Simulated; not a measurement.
# Mg8Gd4, a composed functional: a self-consistent calculation at fixed positions

Program: an electronic-structure code (development build), plane waves with its own PAW datasets. The cell matches entry 1523326 of the Crystallography Open Database, at 0.996 times its volume per atom.

## Input

Lengths are in Å, energies in eV and positions fractional. Keys for the starting density, mixing and convergence are left out.

```yaml
crystal:
  lattice:
    - [4.26992615, 4.26992615, 8.5398523]
    - [8.5398523, 4.26992615, 4.26992615]
    - [4.26992615, 8.5398523, 4.26992615]
  atoms:
    - { symbol: Mg, position: [0.3125, 0.3125, 0.3125] }
    - { symbol: Mg, position: [0.8125, 0.8125, 0.8125] }
    - { symbol: Mg, position: [0.0625, 0.5625, 0.0625] }
    - { symbol: Mg, position: [0.5625, 0.0625, 0.5625] }
    - { symbol: Mg, position: [0.0625, 0.5625, 0.5625] }
    - { symbol: Mg, position: [0.5625, 0.0625, 0.0625] }
    - { symbol: Mg, position: [0.0625, 0.0625, 0.5625] }
    - { symbol: Mg, position: [0.5625, 0.5625, 0.0625] }
    - { symbol: Gd, position: [0.0, 0.0, 0.0], spin: 7.0 }
    - { symbol: Gd, position: [0.5, 0.5, 0.5], spin: 7.0 }
    - { symbol: Gd, position: [0.125, 0.125, 0.125], spin: 7.0 }
    - { symbol: Gd, position: [0.625, 0.625, 0.625], spin: 7.0 }
kpoints:
  mp_grid: { grid: [4, 4, 4], shift: [0.0, 0.0, 0.0] }
magnetization:
  spin_polarized: true
scf:
  occupations: { method: gaussian, width: 0.0255 }
hamiltonian:
  pseudopotentials: { kind: paw }
  xc: { exchange: r2scan, correlation: pbesol }
basis:
  ecutwfc: 500
```

## Result

- Free energy: -52855.5244 eV per cell, -4404.6270 eV per atom (its zero depends on the PAW datasets)
- Energy extrapolated to zero smearing: -52855.5231 eV per cell
- Valence electrons: 152
- k-points at the start of the run: 13
- Spin: collinear
- Total spin moment of the cell: about 35.1 μB

Electrons near each atom are the smooth valence density's integral over a sphere (radii in Å: Mg 1.40, Gd 1.40). The spheres may overlap, only waves up to 11 Å⁻¹ are summed, and the values aren't ionic charges. The spin moments are the program's own, from other spheres that don't overlap.

| Atom | Electrons | Spin moment, μB |
|---|---|---|
| Mg 1 | 8.92 | 0.06 |
| Mg 2 | 8.92 | 0.06 |
| Mg 3 | 8.92 | 0.06 |
| Mg 4 | 8.92 | 0.06 |
| Mg 5 | 8.92 | 0.06 |
| Mg 6 | 8.92 | 0.06 |
| Mg 7 | 8.92 | 0.06 |
| Mg 8 | 8.92 | 0.06 |
| Gd 9 | 15.63 | 7.80 |
| Gd 10 | 15.63 | 7.80 |
| Gd 11 | 15.63 | 7.80 |
| Gd 12 | 15.63 | 7.80 |

Long-wave Fourier components of the smooth valence density, as its integral over the cell times exp(-iG·r), in electrons:

| h k l | d, Å | Re | Im |
|---|---|---|---|
| 1 0 1 | 4.931 | 4.23 | -4.23 |
| 1 1 0 | 4.931 | 4.23 | -4.23 |
| 2 2 2 | 4.931 | 4.22 | 4.22 |
| 0 1 1 | 4.931 | 4.23 | -4.23 |
| 2 3 3 | 3.019 | 41.4 | 0.00 |
| 3 2 3 | 3.019 | 41.4 | 0.00 |
| 0 1 -1 | 3.019 | 41.5 | 0.00 |
| 1 0 -1 | 3.019 | 41.5 | 0.00 |
| 1 -1 0 | 3.019 | 41.5 | 0.00 |
| 3 3 2 | 3.019 | 41.4 | 0.00 |
| 2 0 0 | 2.575 | 36.5 | -36.5 |
| 2 1 3 | 2.575 | 36.5 | 36.5 |
| 2 3 1 | 2.575 | 36.5 | 36.5 |
| 3 1 2 | 2.575 | 36.5 | 36.5 |

This state isn't known to be the ground state.
